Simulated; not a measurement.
# Te7Ti5As2, PBE: a self-consistent calculation at fixed positions

Program: an electronic-structure code (development build), plane waves with its own PAW datasets. The system is an isolated atom, molecule or cluster in a periodic box.

## Input

Lengths are in Å, energies in eV and positions fractional. Keys for the starting density, mixing and convergence are left out.

```yaml
crystal:
  lattice:
    - [16.434782, 0.0, 0.0]
    - [0.0, 16.434782, 0.0]
    - [0.0, 0.0, 16.434782]
  atoms:
    - { symbol: Te, position: [0.5, 0.5, 0.5] }
    - { symbol: Ti, position: [0.608758348, 0.5, 0.36583156], spin: 1 }
    - { symbol: Ti, position: [0.5, 0.659777063, 0.570721551], spin: 1 }
    - { symbol: Ti, position: [0.391241652, 0.5, 0.36583156], spin: 1 }
    - { symbol: Te, position: [0.391241652, 0.659777063, 0.436553111] }
    - { symbol: Te, position: [0.717516696, 0.5, 0.5] }
    - { symbol: Te, position: [0.608758348, 0.659777063, 0.436553111] }
    - { symbol: Ti, position: [0.5, 0.340222937, 0.570721551], spin: 1 }
    - { symbol: Te, position: [0.608758348, 0.340222937, 0.436553111] }
    - { symbol: Te, position: [0.391241652, 0.340222937, 0.436553111] }
    - { symbol: Te, position: [0.282483304, 0.5, 0.5] }
    - { symbol: As, position: [0.608758348, 0.577741128, 0.662994482] }
    - { symbol: Ti, position: [0.717516696, 0.659777063, 0.570721551], spin: 1 }
    - { symbol: As, position: [0.5, 0.582035935, 0.273558628] }
kpoints:
  mp_grid: { grid: [1, 1, 1], shift: [0.0, 0.0, 0.0] }
magnetization:
  spin_polarized: true
scf:
  occupations: { method: fermi_dirac }
hamiltonian:
  pseudopotentials: { kind: paw }
  xc: pbe
basis:
  ecutwfc: 420
```

## Result

- Free energy: -71062.9928 eV per cell, -5075.9281 eV per atom (its zero depends on the PAW datasets)
- Energy extrapolated to zero smearing: -71062.7419 eV per cell
- Valence electrons: 202
- k-points at the start of the run: 1
- Spin: collinear

Electrons near each atom are the smooth valence density's integral over a sphere (radii in Å: Te 1.40, Ti 1.40, As 1.40). The spheres may overlap, only waves up to 11 Å⁻¹ are summed, and the values aren't ionic charges. The spin moments are the program's own, from other spheres that don't overlap.

| Atom | Electrons | Spin moment, μB |
|---|---|---|
| Te 1 | 14.12 | -0.05 |
| Ti 2 | 10.65 | 0.17 |
| Ti 3 | 10.61 | 0.63 |
| Ti 4 | 10.63 | -0.05 |
| Te 5 | 14.03 | -0.04 |
| Te 6 | 14.05 | -0.07 |
| Te 7 | 14.10 | -0.07 |
| Ti 8 | 10.61 | 1.48 |
| Te 9 | 14.06 | -0.09 |
| Te 10 | 14.04 | -0.06 |
| Te 11 | 13.97 | 0.00 |
| As 12 | 13.80 | -0.15 |
| Ti 13 | 10.57 | 0.87 |
| As 14 | 13.81 | -0.03 |

Long-wave Fourier components of the smooth valence density, as its integral over the cell times exp(-iG·r), in electrons:

| h k l | d, Å | Re | Im |
|---|---|---|---|
| 0 0 1 | 16.435 | -162 | -29.1 |
| 0 1 0 | 16.435 | -149 | 24.1 |
| 1 0 0 | 16.435 | -141 | 20.7 |
| 0 1 1 | 11.621 | 114 | 10.3 |
| 0 1 -1 | 11.621 | 120 | -36.5 |
| 1 0 1 | 11.621 | 95.3 | 11.2 |
| 1 0 -1 | 11.621 | 121 | -40.7 |
| 1 1 0 | 11.621 | 87.5 | -28.9 |
| 1 -1 0 | 11.621 | 115 | 0.52 |
| 1 1 1 | 9.489 | -56.4 | -13.4 |
| 1 1 -1 | 9.489 | -72.1 | 43.5 |
| 1 -1 1 | 9.489 | -74.1 | -9.43 |
| 1 -1 -1 | 9.489 | -96.1 | 17.3 |
| 0 0 2 | 8.217 | 83.9 | 30.6 |

A later search on this cell and these settings reached a state 1.6 meV per atom lower, so the state above isn't the ground state.
